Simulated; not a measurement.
# Tl3Pt3, r2SCAN: a self-consistent calculation at fixed positions

Program: an electronic-structure code (development build), plane waves with its own PAW datasets. The cell is strained, with displaced atoms. It was generated, and needn't be a real material.

## Input

Lengths are in Å, energies in eV and positions fractional. Keys for the starting density, mixing and convergence are left out.

```yaml
crystal:
  lattice:
    - [2.79631, 4.861882, 0.002554]
    - [-2.811919, 4.870894, 0.003296]
    - [-0.000614, 0.002796, 4.646626]
  atoms:
    - { symbol: Tl, position: [0.465462, 0.51842, 0.949854] }
    - { symbol: Tl, position: [0.544648, 0.957193, 0.014742] }
    - { symbol: Tl, position: [0.003872, 0.515435, 0.991926] }
    - { symbol: Pt, position: [0.028823, 0.003776, 0.027745] }
    - { symbol: Pt, position: [0.315419, 0.346498, 0.48965] }
    - { symbol: Pt, position: [0.649848, 0.649978, 0.487137] }
kpoints:
  mp_grid: { grid: [4, 4, 4], shift: [0.5, 0.0, 0.0] }
magnetization:
  spin_polarized: false
scf:
  occupations: { method: gaussian, width: 0.0806 }
  lower_state_search: "off"
hamiltonian:
  pseudopotentials: { kind: paw }
  xc: r2scan
basis:
  ecutwfc: 500
```

## Result

- Free energy: -71981.1346 eV per cell, -11996.8558 eV per atom (its zero depends on the PAW datasets)
- Energy extrapolated to zero smearing: -71981.1274 eV per cell
- Valence electrons: 93
- k-points at the start of the run: 32
- Spin: not polarised

Electrons near each atom are the smooth valence density's integral over a sphere (radii in Å: Tl 1.40, Pt 1.40). The spheres may overlap, only waves up to 11 Å⁻¹ are summed, and the values aren't ionic charges.

| Atom | Electrons |
|---|---|
| Tl 1 | 11.67 |
| Tl 2 | 11.61 |
| Tl 3 | 11.66 |
| Pt 4 | 16.97 |
| Pt 5 | 16.93 |
| Pt 6 | 16.97 |

Long-wave Fourier components of the smooth valence density, as its integral over the cell times exp(-iG·r), in electrons:

| h k l | d, Å | Re | Im |
|---|---|---|---|
| 1 1 0 | 4.866 | -7.65 | -2.16 |
| 0 1 0 | 4.866 | -12.4 | 4.22 |
| 1 0 0 | 4.853 | -9.25 | -3.89 |
| 0 0 1 | 4.647 | 13.7 | -1.99 |
| 1 1 1 | 3.363 | 12.5 | 1.91 |
| 0 1 1 | 3.362 | 18.1 | -0.96 |
| 0 1 -1 | 3.359 | 18.1 | 8.02 |
| 1 1 -1 | 3.359 | 14.4 | -0.84 |
| 1 0 1 | 3.357 | 17.0 | -2.89 |
| 1 0 -1 | 3.356 | 16.1 | 1.92 |
| 1 2 0 | 2.812 | 23.6 | -2.67 |
| 2 1 0 | 2.804 | 23.0 | -2.19 |
| 1 -1 0 | 2.804 | 24.5 | 5.35 |
| 2 2 0 | 2.433 | 12.7 | -6.42 |

This state isn't known to be the ground state.
